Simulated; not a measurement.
# Al2P2, ωPBEh: a self-consistent calculation at fixed positions

Program: an electronic-structure code (development build), plane waves with its own PAW datasets. The cell is strained, with displaced atoms. It was generated, and needn't be a real material.

## Input

Lengths are in Å, energies in eV and positions fractional. Keys for the starting density, mixing and convergence are left out.

```yaml
crystal:
  lattice:
    - [-2.722662, 5.43885, 2.671261]
    - [2.692062, -0.043291, 2.727242]
    - [2.702339, 2.736047, -0.053567]
  atoms:
    - { symbol: Al, position: [0.017083, 0.989895, 0.954794] }
    - { symbol: Al, position: [0.491734, 0.513357, 0.003059] }
    - { symbol: P, position: [0.13924, 0.393221, 0.232466] }
    - { symbol: P, position: [0.60514, 0.872769, 0.282714] }
kpoints:
  mp_grid: { grid: [2, 3, 3], shift: [0, 0, 0] }
magnetization:
  spin_polarized: false
scf:
  occupations: { method: fermi_dirac }
hamiltonian:
  pseudopotentials: { kind: paw }
  xc: wpbeh
basis:
  ecutwfc: 420
```

## Result

The hybrid ran on the mesh above. Its free energy and density were then corrected to a 3×5×6 mesh, by adding the change that a PBE run showed between the two meshes.

- Free energy: -2592.7934 eV per cell, -648.1984 eV per atom (its zero depends on the PAW datasets)
- Valence electrons: 16
- k-points at the start of the run: 10
- Spin: not polarised

Electrons near each atom are the smooth valence density's integral over a sphere (radii in Å: Al 1.40, P 1.39). The spheres may overlap, only waves up to 11 Å⁻¹ are summed, and the values aren't ionic charges.

| Atom | Electrons |
|---|---|
| Al 1 | 2.21 |
| Al 2 | 2.51 |
| P 3 | 4.89 |
| P 4 | 4.74 |

Long-wave Fourier components of the smooth valence density, as its integral over the cell times exp(-iG·r), in electrons:

| h k l | d, Å | Re | Im |
|---|---|---|---|
| 1 0 0 | 6.260 | -0.65 | -0.92 |
| 1 0 1 | 3.326 | 0.10 | -0.10 |
| 0 1 0 | 3.318 | -0.26 | 0.29 |
| 0 1 1 | 3.251 | -0.36 | 0.03 |
| 0 0 1 | 3.188 | 1.01 | -4.11 |
| 1 -1 0 | 3.172 | 0.91 | 4.23 |
| 2 0 0 | 3.130 | 1.26 | -4.06 |
| 1 1 1 | 3.107 | 1.42 | 4.11 |
| 1 1 0 | 2.739 | -2.27 | 0.07 |
| 2 0 1 | 2.738 | -2.32 | 0.08 |
| 1 -1 -1 | 2.705 | -2.21 | -0.37 |
| 1 0 -1 | 2.521 | 0.45 | -0.51 |
| 2 -1 0 | 2.508 | 0.25 | -0.32 |
| 2 1 1 | 2.472 | 0.21 | -0.20 |

This state isn't known to be the ground state.
